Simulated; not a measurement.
# BiAuHo, a composed functional: a self-consistent calculation at fixed positions

Program: an electronic-structure code (development build), plane waves with its own PAW datasets. The cell is a known structure type with other elements put in, then strained and with its atoms displaced. It was generated, and needn't be a real material.

## Input

Lengths are in Å, energies in eV and positions fractional. Keys for the starting density, mixing and convergence are left out.

```yaml
crystal:
  lattice:
    - [0.006196, 3.133224, 3.211829]
    - [3.364518, 0.078742, 3.139283]
    - [3.48062, 3.17678, -0.037359]
  atoms:
    - { symbol: Bi, position: [0.026577, 0.002425, 0.962503] }
    - { symbol: Au, position: [0.208411, 0.367871, 0.214144] }
    - { symbol: Ho, position: [0.501742, 0.618061, 0.482118] }
kpoints:
  mp_grid: { grid: [5, 5, 5], shift: [0.0, 0.5, 0.0] }
magnetization:
  spin_polarized: false
scf:
  occupations: { method: fermi_dirac }
  lower_state_search: standard
hamiltonian:
  pseudopotentials: { kind: paw }
  xc: { exchange: r2scan, correlation: pbesol }
basis:
  ecutwfc: 500
```

## Result

- Free energy: -36942.2384 eV per cell, -12314.0795 eV per atom (its zero depends on the PAW datasets)
- Energy extrapolated to zero smearing: -36942.0592 eV per cell
- Valence electrons: 55
- k-points at the start of the run: 63
- Spin: not polarised

Electrons near each atom are the smooth valence density's integral over a sphere (radii in Å: Bi 1.40, Au 1.40, Ho 1.40). The spheres may overlap, only waves up to 11 Å⁻¹ are summed, and the values aren't ionic charges.

| Atom | Electrons |
|---|---|
| Bi 1 | 13.35 |
| Au 2 | 18.42 |
| Ho 3 | 19.19 |

Long-wave Fourier components of the smooth valence density, as its integral over the cell times exp(-iG·r), in electrons:

| h k l | d, Å | Re | Im |
|---|---|---|---|
| 0 0 1 | 3.806 | -2.77 | -13.1 |
| 1 1 1 | 3.756 | 0.78 | 23.2 |
| 1 0 0 | 3.744 | -2.30 | -14.8 |
| 0 1 0 | 3.636 | -10.9 | 0.12 |
| 0 1 1 | 3.416 | 9.39 | -0.32 |
| 1 1 0 | 3.193 | 7.65 | -5.53 |
| 1 0 1 | 3.114 | 11.4 | -3.70 |
| 1 0 -1 | 2.373 | 25.6 | -3.31 |
| 1 1 2 | 2.346 | 24.1 | -4.28 |
| 1 2 1 | 2.295 | 12.3 | -17.9 |
| 1 -1 0 | 2.259 | 17.8 | 13.6 |
| 2 1 1 | 2.243 | 22.2 | -7.01 |
| 0 1 -1 | 2.216 | 16.6 | -16.1 |
| 0 1 2 | 2.068 | -2.25 | 13.9 |

This state isn't known to be the ground state.
